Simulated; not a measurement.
# O2Na5SNi, PBE: a self-consistent calculation at fixed positions

Program: an electronic-structure code (development build), plane waves with its own PAW datasets. The cell is a slab in vacuum. It was generated, and needn't be a real material.

## Input

Lengths are in Å, energies in eV and positions fractional. Keys for the starting density, mixing and convergence are left out.

```yaml
crystal:
  lattice:
    - [8.33367, 0.0, 0.0]
    - [-0.046073, -4.669333, 0.0]
    - [0.0, 0.0, 12.151529]
  atoms:
    - { symbol: O, position: [0.219017, 0.999425, 0.09934] }
    - { symbol: O, position: [0.777811, 0.988691, 0.096574] }
    - { symbol: Na, position: [0.26496, 0.515199, 0.09329] }
    - { symbol: Na, position: [0.247355, 0.005522, 0.295691] }
    - { symbol: Na, position: [0.742793, 0.496865, 0.096551] }
    - { symbol: Na, position: [0.735254, 0.99384, 0.293203] }
    - { symbol: S, position: [0.495831, 0.510104, 0.286925] }
    - { symbol: Na, position: [0.497361, 0.997554, 0.098276] }
    - { symbol: Ni, position: [0.995141, 0.009789, 0.100359] }
kpoints:
  mp_grid: { grid: [2, 4, 1], shift: [0.0, 0.0, 0.0] }
magnetization:
  spin_polarized: false
scf:
  occupations: { method: fermi_dirac }
  lower_state_search: "off"
hamiltonian:
  pseudopotentials: { kind: paw }
  xc: pbe
basis:
  ecutwfc: 420
```

## Result

- Free energy: -15311.0889 eV per cell, -1701.2321 eV per atom (its zero depends on the PAW datasets)
- Energy extrapolated to zero smearing: -15310.9731 eV per cell
- Valence electrons: 81
- k-points at the start of the run: 6
- Spin: not polarised

Electrons near each atom are the smooth valence density's integral over a sphere (radii in Å: O 0.95, Na 1.40, S 1.32, Ni 1.38). The spheres may overlap, only waves up to 11 Å⁻¹ are summed, and the values aren't ionic charges.

| Atom | Electrons |
|---|---|
| O 1 | 5.57 |
| O 2 | 5.59 |
| Na 3 | 8.31 |
| Na 4 | 8.20 |
| Na 5 | 8.32 |
| Na 6 | 8.21 |
| S 7 | 5.16 |
| Na 8 | 8.31 |
| Ni 9 | 17.87 |

Long-wave Fourier components of the smooth valence density, as its integral over the cell times exp(-iG·r), in electrons:

| h k l | d, Å | Re | Im |
|---|---|---|---|
| 0 0 1 | 12.152 | 39.5 | -54.7 |
| 1 0 0 | 8.333 | 3.52 | 0.25 |
| 1 0 1 | 6.872 | 9.68 | 0.68 |
| 1 0 -1 | 6.872 | 9.35 | 0.27 |
| 0 0 2 | 6.076 | -1.01 | -38.8 |
| 1 0 2 | 4.909 | 8.08 | -11.3 |
| 1 0 -2 | 4.909 | 6.68 | 11.4 |
| 0 1 0 | 4.669 | 30.0 | 0.45 |
| 0 1 1 | 4.359 | 12.6 | -21.4 |
| 0 1 -1 | 4.359 | 11.9 | 21.6 |
| 2 0 0 | 4.167 | -12.6 | 0.30 |
| 1 -1 0 | 4.091 | 14.3 | 1.70 |
| 1 1 0 | 4.056 | 14.2 | -0.98 |
| 0 0 3 | 4.051 | 0.26 | -33.0 |

This state isn't known to be the ground state.
